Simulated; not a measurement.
# FeO3Y, PBE +U: a self-consistent calculation at fixed positions

Program: an electronic-structure code (development build), plane waves with its own PAW datasets. The cell is a known structure type with other elements put in, at an estimated volume. It was generated, and needn't be a real material.

## Input

Lengths are in Å, energies in eV and positions fractional. Keys for the starting density, mixing and convergence are left out.

```yaml
crystal:
  lattice:
    - [4.00581871, 0.0, 0.0]
    - [0.0, 4.00581871, 0.0]
    - [0.0, 0.0, 4.00581871]
  atoms:
    - { symbol: Fe, position: [0.0, 0.0, 0.0], spin: 5.0 }
    - { symbol: O, position: [0.5, 0.0, 0.0] }
    - { symbol: O, position: [0.0, 0.5, 0.0] }
    - { symbol: O, position: [0.0, 0.0, 0.5] }
    - { symbol: "Y", position: [0.5, 0.5, 0.5] }
kpoints:
  mp_grid: { grid: [5, 5, 5], shift: [0.0, 0.0, 0.0] }
magnetization:
  spin_polarized: true
scf:
  occupations: { method: fermi_dirac, width: 0.0134 }
hamiltonian:
  pseudopotentials: { kind: paw }
  xc: pbe
  hubbard:
    projectors: all-electron-ortho-atomic
    sites: [{ species: Fe, l: d, u_eff: 4.77 }]
basis:
  ecutwfc: 420
```

## Result

- Free energy: -10032.0208 eV per cell, -2006.4042 eV per atom (its zero depends on the PAW datasets)
- Energy extrapolated to zero smearing: -10032.0208 eV per cell
- Valence electrons: 45
- k-points at the start of the run: 10
- Spin: collinear
- Total spin moment of the cell: about 5.0 μB

Electrons near each atom are the smooth valence density's integral over a sphere (radii in Å: Fe 1.40, O 0.95, Y 1.40). The spheres may overlap, only waves up to 11 Å⁻¹ are summed, and the values aren't ionic charges. The spin moments are the program's own, from other spheres that don't overlap.

| Atom | Electrons | Spin moment, μB |
|---|---|---|
| Fe 1 | 15.89 | 4.01 |
| O 2 | 5.67 | 0.19 |
| O 3 | 5.67 | 0.19 |
| O 4 | 5.67 | 0.19 |
| Y 5 | 8.46 | 0.00 |

Eigenvalues of the Hubbard occupation matrices (spin up; spin down):

- Fe 1 3d: 0.99 0.99 1.00 1.00 1.00; 0.09 0.09 0.09 0.25 0.25

Long-wave Fourier components of the smooth valence density, as the integral over the cell of the density times exp(-iG·r), in electrons:

| h k l | d, Å | Re | Im |
|---|---|---|---|
| 0 0 1 | 4.006 | 11.2 | 0.00 |
| 0 1 0 | 4.006 | 11.2 | 0.00 |
| 1 0 0 | 4.006 | 11.2 | 0.00 |
| 0 1 1 | 2.833 | 11.2 | 0.00 |
| 0 1 -1 | 2.833 | 11.2 | 0.00 |
| 1 0 1 | 2.833 | 11.2 | 0.00 |
| 1 0 -1 | 2.833 | 11.2 | 0.00 |
| 1 1 0 | 2.833 | 11.2 | 0.00 |
| 1 -1 0 | 2.833 | 11.2 | 0.00 |
| 1 1 1 | 2.313 | -5.14 | 0.00 |
| 1 1 -1 | 2.313 | -5.14 | 0.00 |
| 1 -1 1 | 2.313 | -5.14 | 0.00 |
| 1 -1 -1 | 2.313 | -5.14 | 0.00 |
| 0 0 2 | 2.003 | 20.2 | 0.00 |

This state isn't known to be the ground state.
